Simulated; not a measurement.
# MoCl6Cd2, r2SCAN: a self-consistent calculation at fixed positions

Program: an electronic-structure code (development build), plane waves with its own PAW datasets. The cell is a known structure type with other elements put in, at an estimated volume. It was generated, and needn't be a real material.

## Input

Lengths are in Å, energies in eV and positions fractional. Keys for the starting density, mixing and convergence are left out.

```yaml
crystal:
  lattice:
    - [0.0, 4.76616635, 4.76616635]
    - [4.76616635, 0.0, 4.76616635]
    - [4.76616635, 4.76616635, 0.0]
  atoms:
    - { symbol: Mo, position: [0.0, 0.0, 0.0] }
    - { symbol: Cl, position: [0.765, 0.235, 0.235] }
    - { symbol: Cl, position: [0.235, 0.765, 0.235] }
    - { symbol: Cl, position: [0.235, 0.765, 0.765] }
    - { symbol: Cl, position: [0.765, 0.235, 0.765] }
    - { symbol: Cl, position: [0.235, 0.235, 0.765] }
    - { symbol: Cl, position: [0.765, 0.765, 0.235] }
    - { symbol: Cd, position: [0.25, 0.25, 0.25] }
    - { symbol: Cd, position: [0.75, 0.75, 0.75] }
kpoints:
  mp_grid: { grid: [3, 3, 3], shift: [0.0, 0.0, 0.0] }
magnetization:
  spin_polarized: false
scf:
  occupations: { method: gaussian, width: 0.2445 }
  lower_state_search: "off"
hamiltonian:
  pseudopotentials: { kind: paw }
  xc: r2scan
basis:
  ecutwfc: 500
```

## Result

- Free energy: -28011.6750 eV per cell, -3112.4083 eV per atom (its zero depends on the PAW datasets)
- Energy extrapolated to zero smearing: -28011.5866 eV per cell
- Valence electrons: 96
- k-points at the start of the run: 4
- Spin: not polarised

Electrons near each atom are the smooth valence density's integral over a sphere (radii in Å: Mo 1.40, Cl 1.28, Cd 1.40). The spheres may overlap, only waves up to 11 Å⁻¹ are summed, and the values aren't ionic charges.

| Atom | Electrons |
|---|---|
| Mo 1 | 13.25 |
| Cl 2 | 6.31 |
| Cl 3 | 6.31 |
| Cl 4 | 6.31 |
| Cl 5 | 6.31 |
| Cl 6 | 6.31 |
| Cl 7 | 6.31 |
| Cd 8 | 18.44 |
| Cd 9 | 18.44 |

Long-wave Fourier components of the smooth valence density, as its integral over the cell times exp(-iG·r), in electrons:

| h k l | d, Å | Re | Im |
|---|---|---|---|
| 0 0 1 | 5.503 | 14.5 | 0.00 |
| 0 1 0 | 5.503 | 14.5 | 0.00 |
| 1 0 0 | 5.503 | 14.5 | 0.00 |
| 1 1 1 | 5.503 | 14.5 | 0.00 |
| 0 1 1 | 4.766 | -11.9 | 0.00 |
| 1 0 1 | 4.766 | -11.9 | 0.00 |
| 1 1 0 | 4.766 | -11.9 | 0.00 |
| 0 1 -1 | 3.370 | 29.5 | 0.00 |
| 1 0 -1 | 3.370 | 29.5 | 0.00 |
| 1 1 2 | 3.370 | 29.5 | 0.00 |
| 1 2 1 | 3.370 | 29.5 | 0.00 |
| 1 -1 0 | 3.370 | 29.5 | 0.00 |
| 2 1 1 | 3.370 | 29.5 | 0.00 |
| 0 1 2 | 2.874 | 6.67 | 0.00 |

This state isn't known to be the ground state.
